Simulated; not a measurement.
# DyMg, r2SCAN: a self-consistent calculation at fixed positions

Program: an electronic-structure code (development build), plane waves with its own PAW datasets. The cell is a known structure type with other elements put in, at an estimated volume. It was generated, and needn't be a real material.

## Input

Lengths are in Å, energies in eV and positions fractional. Keys for the starting density, mixing and convergence are left out.

```yaml
crystal:
  lattice:
    - [3.819268, 0.0, 0.0]
    - [0.0, 3.819268, 0.0]
    - [0.0, 0.0, 3.819268]
  atoms:
    - { symbol: Dy, position: [0.0, 0.0, 0.0] }
    - { symbol: Mg, position: [0.5, 0.5, 0.5] }
kpoints:
  mp_grid: { grid: [5, 5, 5], shift: [0.5, 0.5, 0.5] }
magnetization:
  spin_polarized: false
scf:
  occupations: { method: fermi_dirac }
  lower_state_search: standard
hamiltonian:
  pseudopotentials: { kind: paw }
  xc: r2scan
basis:
  ecutwfc: 500
```

## Result

- Free energy: -12540.0913 eV per cell, -6270.0457 eV per atom (its zero depends on the PAW datasets)
- Energy extrapolated to zero smearing: -12539.9351 eV per cell
- Valence electrons: 30
- k-points at the start of the run: 63 (the crystal's symmetry wasn't imposed)
- Spin: not polarised

Electrons near each atom are the smooth valence density's integral over a sphere (radii in Å: Dy 1.40, Mg 1.40). The spheres may overlap, only waves up to 11 Å⁻¹ are summed, and the values aren't ionic charges.

| Atom | Electrons |
|---|---|
| Dy 1 | 17.79 |
| Mg 2 | 8.94 |

Long-wave Fourier components of the smooth valence density, as its integral over the cell times exp(-iG·r), in electrons:

| h k l | d, Å | Re | Im |
|---|---|---|---|
| 0 0 1 | 3.819 | 6.71 | 0.00 |
| 0 1 0 | 3.819 | 6.71 | 0.00 |
| 1 0 0 | 3.819 | 6.71 | 0.00 |
| 0 1 1 | 2.701 | 18.4 | 0.00 |
| 0 1 -1 | 2.701 | 18.4 | 0.00 |
| 1 0 1 | 2.701 | 18.4 | 0.00 |
| 1 0 -1 | 2.701 | 18.4 | 0.00 |
| 1 1 0 | 2.701 | 18.4 | 0.00 |
| 1 -1 0 | 2.701 | 18.4 | 0.00 |
| 1 1 1 | 2.205 | 3.76 | 0.00 |
| 1 1 -1 | 2.205 | 3.76 | 0.00 |
| 1 -1 1 | 2.205 | 3.76 | 0.00 |
| 1 -1 -1 | 2.205 | 3.76 | 0.00 |
| 0 0 2 | 1.910 | 13.8 | 0.00 |

This state isn't known to be the ground state.
